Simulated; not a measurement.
# Cu2W2O8, PBE: a self-consistent calculation at fixed positions

Program: an electronic-structure code (development build), plane waves with its own PAW datasets. The cell is a known structure type with other elements put in, at an estimated volume. It was generated, and needn't be a real material.

## Input

Lengths are in Å, energies in eV and positions fractional. Keys for the starting density, mixing and convergence are left out.

```yaml
crystal:
  lattice:
    - [4.64482447, 0.0, 0.0]
    - [0.0, 5.62106895, 0.0]
    - [-0.07084893, 0.0, 4.8905966]
  atoms:
    - { symbol: Cu, position: [0.5, 0.6742, 0.25], spin: 1.0 }
    - { symbol: Cu, position: [0.5, 0.3258, 0.75], spin: 1.0 }
    - { symbol: W, position: [0.0, 0.1819, 0.25], spin: 1.0 }
    - { symbol: W, position: [0.0, 0.8181, 0.75], spin: 1.0 }
    - { symbol: O, position: [0.216, 0.107, 0.937], spin: 0.0 }
    - { symbol: O, position: [0.784, 0.107, 0.563], spin: 0.0 }
    - { symbol: O, position: [0.784, 0.893, 0.063], spin: 0.0 }
    - { symbol: O, position: [0.216, 0.893, 0.437], spin: 0.0 }
    - { symbol: O, position: [0.256, 0.3766, 0.397], spin: 0.0 }
    - { symbol: O, position: [0.744, 0.3766, 0.103], spin: 0.0 }
    - { symbol: O, position: [0.744, 0.6234, 0.603], spin: 0.0 }
    - { symbol: O, position: [0.256, 0.6234, 0.897], spin: 0.0 }
kpoints:
  mp_grid: { grid: [4, 3, 4], shift: [0.0, 0.5, 0.0] }
magnetization:
  spin_polarized: true
scf:
  occupations: { method: gaussian, width: 0.0223 }
hamiltonian:
  pseudopotentials: { kind: paw }
  xc: pbe
basis:
  ecutwfc: 420
```

## Result

- Free energy: -38558.0688 eV per cell, -3213.1724 eV per atom (its zero depends on the PAW datasets)
- Energy extrapolated to zero smearing: -38558.0682 eV per cell
- Valence electrons: 114
- k-points at the start of the run: 20
- Spin: collinear
- Total spin moment of the cell: about 2.0 μB

Electrons near each atom are the smooth valence density's integral over a sphere (radii in Å: Cu 1.40, W 1.40, O 0.95). The spheres may overlap, only waves up to 11 Å⁻¹ are summed, and the values aren't ionic charges. The spin moments are the program's own, from other spheres that don't overlap.

| Atom | Electrons | Spin moment, μB |
|---|---|---|
| Cu 1 | 18.64 | 0.63 |
| Cu 2 | 18.64 | 0.63 |
| W 3 | 13.93 | -0.01 |
| W 4 | 13.93 | -0.01 |
| O 5 | 5.81 | 0.08 |
| O 6 | 5.81 | 0.08 |
| O 7 | 5.81 | 0.08 |
| O 8 | 5.81 | 0.08 |
| O 9 | 5.81 | 0.09 |
| O 10 | 5.81 | 0.09 |
| O 11 | 5.81 | 0.09 |
| O 12 | 5.81 | 0.09 |

Long-wave Fourier components of the smooth valence density, as its integral over the cell times exp(-iG·r), in electrons:

| h k l | d, Å | Re | Im |
|---|---|---|---|
| 0 1 0 | 5.621 | -5.04 | 0.00 |
| 1 0 0 | 4.644 | -9.27 | 0.00 |
| 0 1 1 | 3.690 | 8.37 | 0.00 |
| 0 1 -1 | 3.690 | -8.37 | 0.00 |
| 1 1 0 | 3.580 | 24.8 | 0.00 |
| 1 -1 0 | 3.580 | 24.8 | 0.00 |
| 1 1 -1 | 2.904 | 36.5 | 0.00 |
| 1 -1 -1 | 2.904 | -36.5 | 0.00 |
| 1 1 1 | 2.874 | -36.4 | 0.00 |
| 1 -1 1 | 2.874 | 36.4 | 0.00 |
| 0 2 0 | 2.811 | -20.8 | 0.00 |
| 0 0 2 | 2.445 | -22.2 | 0.00 |
| 0 2 1 | 2.437 | -14.6 | 0.00 |
| 0 2 -1 | 2.437 | 14.6 | 0.00 |

This state isn't known to be the ground state.
